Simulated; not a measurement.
# Au2Si2Lu, PBE: a self-consistent calculation at fixed positions

Program: an electronic-structure code (development build), plane waves with its own PAW datasets. The cell is a known structure type with other elements put in, then strained and with its atoms displaced. It was generated, and needn't be a real material.

## Input

Lengths are in Å, energies in eV and positions fractional. Keys for the starting density, mixing and convergence are left out.

```yaml
crystal:
  lattice:
    - [0.088002, 4.401983, -0.013053]
    - [4.134015, 0.088002, -0.053724]
    - [2.175717, 2.260714, -4.990935]
  atoms:
    - { symbol: Au, position: [0.745576, 0.253232, 0.499775] }
    - { symbol: Au, position: [0.255744, 0.755234, 0.496586] }
    - { symbol: Si, position: [0.368753, 0.372448, 0.254536] }
    - { symbol: Si, position: [0.618526, 0.623244, 0.752179] }
    - { symbol: Lu, position: [0.994414, 0.987121, 0.005975] }
kpoints:
  mp_grid: { grid: [5, 5, 4], shift: [0.0, 0.5, 0.0] }
magnetization:
  spin_polarized: false
scf:
  occupations: { method: fermi_dirac, width: 0.022 }
  lower_state_search: "off"
hamiltonian:
  pseudopotentials: { kind: paw }
  xc: pbe
basis:
  ecutwfc: 420
```

## Result

- Free energy: -42304.4944 eV per cell, -8460.8989 eV per atom (its zero depends on the PAW datasets)
- Energy extrapolated to zero smearing: -42304.4931 eV per cell
- Valence electrons: 71
- k-points at the start of the run: 51
- Spin: not polarised

Electrons near each atom are the smooth valence density's integral over a sphere (radii in Å: Au 1.40, Si 1.40, Lu 1.40). The spheres may overlap, only waves up to 11 Å⁻¹ are summed, and the values aren't ionic charges.

| Atom | Electrons |
|---|---|
| Au 1 | 18.19 |
| Au 2 | 18.20 |
| Si 3 | 3.75 |
| Si 4 | 3.68 |
| Lu 5 | 22.74 |

Long-wave Fourier components of the smooth valence density, as its integral over the cell times exp(-iG·r), in electrons:

| h k l | d, Å | Re | Im |
|---|---|---|---|
| 0 0 1 | 4.956 | -10.2 | -1.16 |
| 1 0 1 | 4.029 | 17.6 | -0.10 |
| 1 0 0 | 4.013 | 16.0 | 0.59 |
| 0 1 1 | 3.848 | 16.8 | 0.86 |
| 0 1 0 | 3.778 | 16.8 | 1.53 |
| 1 1 1 | 3.075 | -4.30 | 1.91 |
| 1 -1 0 | 2.951 | -4.16 | -1.25 |
| 1 0 2 | 2.649 | 16.5 | -0.65 |
| 1 1 2 | 2.640 | 36.4 | 0.48 |
| 1 0 -1 | 2.635 | 17.5 | 1.19 |
| 0 1 2 | 2.613 | 16.3 | 0.06 |
| 1 1 0 | 2.586 | 35.6 | 1.18 |
| 1 -1 -1 | 2.553 | 35.2 | 0.09 |
| 0 1 -1 | 2.548 | 15.7 | 1.86 |

This state isn't known to be the ground state.
